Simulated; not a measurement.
# Sm2Ce2Si2, PBE: a self-consistent calculation at fixed positions

Program: an electronic-structure code (development build), plane waves with its own PAW datasets. The cell is a known structure type with other elements put in, then strained and with its atoms displaced. It was generated, and needn't be a real material.

## Input

Lengths are in Å, energies in eV and positions fractional. Keys for the starting density, mixing and convergence are left out.

```yaml
crystal:
  lattice:
    - [-0.037722, 4.402122, 0.025194]
    - [4.539194, -0.037722, -0.010125]
    - [2.269337, 2.135918, -8.132814]
  atoms:
    - { symbol: Sm, position: [0.561568, 0.000336, 0.991796] }
    - { symbol: Sm, position: [0.010823, 0.495323, 0.010586] }
    - { symbol: Ce, position: [0.351377, 0.321926, 0.3642] }
    - { symbol: Ce, position: [0.735949, 0.593642, 0.638149] }
    - { symbol: Si, position: [0.196113, 0.104891, 0.759448] }
    - { symbol: Si, position: [0.826364, 0.883822, 0.223285] }
kpoints:
  mp_grid: { grid: [4, 4, 3], shift: [0.5, 0.0, 0.5] }
magnetization:
  spin_polarized: false
scf:
  occupations: { method: fermi_dirac }
  lower_state_search: "off"
hamiltonian:
  pseudopotentials: { kind: paw }
  xc: pbe
basis:
  ecutwfc: 420
```

## Result

- Free energy: -30904.9080 eV per cell, -5150.8180 eV per atom (its zero depends on the PAW datasets)
- Energy extrapolated to zero smearing: -30904.0380 eV per cell
- Valence electrons: 64
- k-points at the start of the run: 24
- Spin: not polarised

Electrons near each atom are the smooth valence density's integral over a sphere (radii in Å: Sm 1.40, Ce 1.40, Si 1.40). The spheres may overlap, only waves up to 11 Å⁻¹ are summed, and the values aren't ionic charges.

| Atom | Electrons |
|---|---|
| Sm 1 | 14.01 |
| Sm 2 | 13.90 |
| Ce 3 | 9.28 |
| Ce 4 | 9.29 |
| Si 5 | 3.28 |
| Si 6 | 3.40 |

Long-wave Fourier components of the smooth valence density, as its integral over the cell times exp(-iG·r), in electrons:

| h k l | d, Å | Re | Im |
|---|---|---|---|
| 0 0 1 | 8.140 | 16.2 | -0.07 |
| 0 1 1 | 4.377 | 1.35 | 0.78 |
| 0 1 0 | 4.367 | -5.76 | -2.80 |
| 1 0 0 | 4.261 | -2.40 | 4.88 |
| 1 0 1 | 4.237 | -1.70 | 4.13 |
| 0 0 2 | 4.070 | 15.8 | -0.79 |
| 0 1 2 | 3.489 | 7.40 | 4.14 |
| 0 1 -1 | 3.474 | 9.17 | 1.67 |
| 1 0 -1 | 3.438 | 8.33 | 1.76 |
| 1 0 2 | 3.400 | 10.0 | -2.29 |
| 1 -1 0 | 3.187 | -7.21 | -0.69 |
| 1 1 1 | 3.133 | -5.67 | 3.84 |
| 1 -1 -1 | 2.979 | -23.8 | 7.95 |
| 1 -1 1 | 2.956 | -17.9 | 5.70 |

This state isn't known to be the ground state.
